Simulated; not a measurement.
# Si2Cu4Mg2S8, a composed functional: a self-consistent calculation at fixed positions

Program: an electronic-structure code (development build), plane waves with its own PAW datasets. The cell is a known structure type with other elements put in, then strained and with its atoms displaced. It was generated, and needn't be a real material.

## Input

Lengths are in Å, energies in eV and positions fractional. Keys for the starting density, mixing and convergence are left out.

```yaml
crystal:
  lattice:
    - [7.639241, 0.112819, 0.015699]
    - [0.09642, 6.358212, -0.039731]
    - [0.012845, -0.038036, 6.355975]
  atoms:
    - { symbol: Si, position: [0.018185, 0.343137, 0.986866] }
    - { symbol: Si, position: [0.513854, 0.698467, 0.494686] }
    - { symbol: Cu, position: [0.271066, 0.212365, 0.489171] }
    - { symbol: Cu, position: [0.266425, 0.83948, 0.016932] }
    - { symbol: Cu, position: [0.752784, 0.149124, 0.476601] }
    - { symbol: Cu, position: [0.756701, 0.82529, 0.010758] }
    - { symbol: Mg, position: [0.997947, 0.668199, 0.552497] }
    - { symbol: Mg, position: [0.506316, 0.380992, 0.99224] }
    - { symbol: S, position: [0.226865, 0.144864, 0.100579] }
    - { symbol: S, position: [0.272756, 0.836409, 0.633711] }
    - { symbol: S, position: [0.766564, 0.192318, 0.128111] }
    - { symbol: S, position: [0.702648, 0.828737, 0.646524] }
    - { symbol: S, position: [0.98943, 0.28967, 0.640021] }
    - { symbol: S, position: [0.491618, 0.718972, 0.161927] }
    - { symbol: S, position: [0.009305, 0.630772, 0.137518] }
    - { symbol: S, position: [0.502736, 0.359164, 0.627888] }
kpoints:
  mp_grid: { grid: [3, 3, 3], shift: [0.0, 0.5, 0.0] }
magnetization:
  spin_polarized: false
scf:
  occupations: { method: cold, width: 0.0517 }
  lower_state_search: "off"
hamiltonian:
  pseudopotentials: { kind: paw }
  xc: { exchange: r2scan, correlation: pbesol }
basis:
  ecutwfc: 500
```

## Result

- Free energy: -38963.7458 eV per cell, -2435.2341 eV per atom (its zero depends on the PAW datasets)
- Energy extrapolated to zero smearing: -38963.7458 eV per cell
- Valence electrons: 152
- k-points at the start of the run: 14
- Spin: not polarised

Electrons near each atom are the smooth valence density's integral over a sphere (radii in Å: Si 1.40, Cu 1.40, Mg 1.40, S 1.32). The spheres may overlap, only waves up to 11 Å⁻¹ are summed, and the values aren't ionic charges.

| Atom | Electrons |
|---|---|
| Si 1 | 3.83 |
| Si 2 | 4.10 |
| Cu 3 | 18.51 |
| Cu 4 | 19.09 |
| Cu 5 | 18.66 |
| Cu 6 | 18.50 |
| Mg 7 | 8.91 |
| Mg 8 | 9.06 |
| S 9 | 5.72 |
| S 10 | 5.50 |
| S 11 | 5.48 |
| S 12 | 5.73 |
| S 13 | 5.51 |
| S 14 | 5.75 |
| S 15 | 5.57 |
| S 16 | 5.55 |

Long-wave Fourier components of the smooth valence density, as its integral over the cell times exp(-iG·r), in electrons:

| h k l | d, Å | Re | Im |
|---|---|---|---|
| 1 0 0 | 7.637 | -4.23 | 0.31 |
| 0 1 0 | 6.356 | 19.8 | 1.02 |
| 0 0 1 | 6.356 | 0.89 | -2.90 |
| 1 1 0 | 4.959 | -2.57 | 8.60 |
| 1 0 1 | 4.896 | -7.34 | 0.46 |
| 1 0 -1 | 4.875 | -8.40 | -1.78 |
| 1 -1 0 | 4.815 | 2.00 | -2.10 |
| 0 1 -1 | 4.522 | 2.29 | 45.4 |
| 0 1 1 | 4.467 | -0.60 | 37.2 |
| 1 1 -1 | 3.922 | 9.60 | -8.57 |
| 1 1 1 | 3.897 | 6.68 | -12.4 |
| 1 -1 1 | 3.860 | 7.09 | -1.56 |
| 2 0 0 | 3.818 | -43.6 | 7.24 |
| 1 -1 -1 | 3.816 | 1.47 | -6.94 |

This state isn't known to be the ground state.
